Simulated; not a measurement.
# SrO6GeTeNi4La2, r2SCAN: a self-consistent calculation at fixed positions

Program: an electronic-structure code (development build), plane waves with its own PAW datasets. The cell is a stack of two films. It was generated, and needn't be a real material.

## Input

Lengths are in Å, energies in eV and positions fractional. Keys for the starting density, mixing and convergence are left out.

```yaml
crystal:
  lattice:
    - [5.499218, 0.11616, -0.08762]
    - [2.649011, -4.468444, 0.004588]
    - [-0.178993, -0.114164, 10.567267]
  atoms:
    - { symbol: Sr, position: [0.882711, 0.182747, 0.082049] }
    - { symbol: O, position: [0.497536, 0.561055, 0.230729] }
    - { symbol: O, position: [0.267237, 0.161802, 0.234876] }
    - { symbol: O, position: [0.864272, 0.818355, 0.230727] }
    - { symbol: O, position: [0.508178, 0.171309, 0.41806] }
    - { symbol: O, position: [0.264393, 0.80706, 0.418785] }
    - { symbol: O, position: [0.872042, 0.563297, 0.417852] }
    - { symbol: Ge, position: [0.551982, 0.840363, 0.326325] }
    - { symbol: Te, position: [0.217474, 0.513306, 0.320633] }
    - { symbol: Ni, position: [0.267427, 0.637179, 0.626997] }
    - { symbol: Ni, position: [0.42799, 0.798028, 0.844442] }
    - { symbol: Ni, position: [0.757143, 0.641612, 0.629226] }
    - { symbol: Ni, position: [0.259157, 0.139494, 0.629815] }
    - { symbol: La, position: [0.770883, 0.13285, 0.782845] }
    - { symbol: La, position: [0.10414, 0.476357, 0.888176] }
kpoints:
  mp_grid: { grid: [4, 4, 2], shift: [0.0, 0.0, 0.0] }
magnetization:
  spin_polarized: false
scf:
  occupations: { method: fermi_dirac }
  lower_state_search: "off"
hamiltonian:
  pseudopotentials: { kind: paw }
  xc: r2scan
basis:
  ecutwfc: 500
```

## Result

- Free energy: -54169.2281 eV per cell, -3611.2819 eV per atom (its zero depends on the PAW datasets)
- Energy extrapolated to zero smearing: -54169.1304 eV per cell
- Valence electrons: 170
- k-points at the start of the run: 20
- Spin: not polarised

Electrons near each atom are the smooth valence density's integral over a sphere (radii in Å: Sr 1.40, O 0.95, Ge 1.40, Te 1.40, Ni 1.38, La 1.40). The spheres may overlap, only waves up to 11 Å⁻¹ are summed, and the values aren't ionic charges.

| Atom | Electrons |
|---|---|
| Sr 1 | 8.03 |
| O 2 | 5.78 |
| O 3 | 5.81 |
| O 4 | 5.73 |
| O 5 | 5.74 |
| O 6 | 5.72 |
| O 7 | 5.69 |
| Ge 8 | 14.28 |
| Te 9 | 14.86 |
| Ni 10 | 17.31 |
| Ni 11 | 17.36 |
| Ni 12 | 17.26 |
| Ni 13 | 17.28 |
| La 14 | 8.35 |
| La 15 | 8.35 |

Long-wave Fourier components of the smooth valence density, as its integral over the cell times exp(-iG·r), in electrons:

| h k l | d, Å | Re | Im |
|---|---|---|---|
| 0 0 1 | 10.561 | -35.0 | 12.7 |
| 0 0 2 | 5.281 | -33.1 | 0.91 |
| 1 0 0 | 4.787 | -17.8 | -26.3 |
| 1 1 0 | 4.608 | -18.8 | -15.5 |
| 0 1 0 | 4.523 | -10.9 | 30.4 |
| 1 0 -1 | 4.425 | 0.76 | 13.9 |
| 1 0 1 | 4.298 | 13.2 | 12.5 |
| 1 1 -1 | 4.250 | -0.25 | -6.88 |
| 1 1 1 | 4.198 | 35.9 | 0.22 |
| 0 1 1 | 4.189 | 4.43 | -12.1 |
| 0 1 -1 | 4.127 | 16.6 | -13.3 |
| 1 0 -2 | 3.617 | 10.8 | 22.0 |
| 0 0 3 | 3.521 | 28.4 | 29.2 |
| 1 1 -2 | 3.501 | 8.30 | 2.20 |

This state isn't known to be the ground state.
